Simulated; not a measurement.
# CaCd, r2SCAN: a self-consistent calculation at fixed positions

Program: an electronic-structure code (development build), plane waves with its own PAW datasets. The cell is a known structure type with other elements put in, at an estimated volume. It was generated, and needn't be a real material.

## Input

Lengths are in Å, energies in eV and positions fractional. Keys for the starting density, mixing and convergence are left out.

```yaml
crystal:
  lattice:
    - [3.725806, 0.0, 0.0]
    - [0.0, 3.725806, 0.0]
    - [0.0, 0.0, 3.725806]
  atoms:
    - { symbol: Ca, position: [0.5, 0.5, 0.5] }
    - { symbol: Cd, position: [0.0, 0.0, 0.0] }
kpoints:
  mp_grid: { grid: [5, 5, 5], shift: [0.5, 0.5, 0.5] }
magnetization:
  spin_polarized: false
scf:
  occupations: { method: gaussian, width: 0.0575 }
  lower_state_search: "off"
hamiltonian:
  pseudopotentials: { kind: paw }
  xc: r2scan
basis:
  ecutwfc: 500
```

## Result

- Free energy: -10090.4412 eV per cell, -5045.2206 eV per atom (its zero depends on the PAW datasets)
- Energy extrapolated to zero smearing: -10090.4380 eV per cell
- Valence electrons: 30
- k-points at the start of the run: 10
- Spin: not polarised

Electrons near each atom are the smooth valence density's integral over a sphere (radii in Å: Ca 1.40, Cd 1.40). The spheres may overlap, only waves up to 11 Å⁻¹ are summed, and the values aren't ionic charges.

| Atom | Electrons |
|---|---|
| Ca 1 | 8.44 |
| Cd 2 | 18.79 |

Long-wave Fourier components of the smooth valence density, as its integral over the cell times exp(-iG·r), in electrons:

| h k l | d, Å | Re | Im |
|---|---|---|---|
| 0 0 1 | 3.726 | 8.75 | 0.00 |
| 0 1 0 | 3.726 | 8.75 | 0.00 |
| 1 0 0 | 3.726 | 8.75 | 0.00 |
| 0 1 1 | 2.635 | 17.1 | 0.00 |
| 0 1 -1 | 2.635 | 17.1 | 0.00 |
| 1 0 1 | 2.635 | 17.1 | 0.00 |
| 1 0 -1 | 2.635 | 17.1 | 0.00 |
| 1 1 0 | 2.635 | 17.1 | 0.00 |
| 1 -1 0 | 2.635 | 17.1 | 0.00 |
| 1 1 1 | 2.151 | 5.97 | 0.00 |
| 1 1 -1 | 2.151 | 5.97 | 0.00 |
| 1 -1 1 | 2.151 | 5.97 | 0.00 |
| 1 -1 -1 | 2.151 | 5.97 | 0.00 |
| 0 0 2 | 1.863 | 11.6 | 0.00 |

This state isn't known to be the ground state.
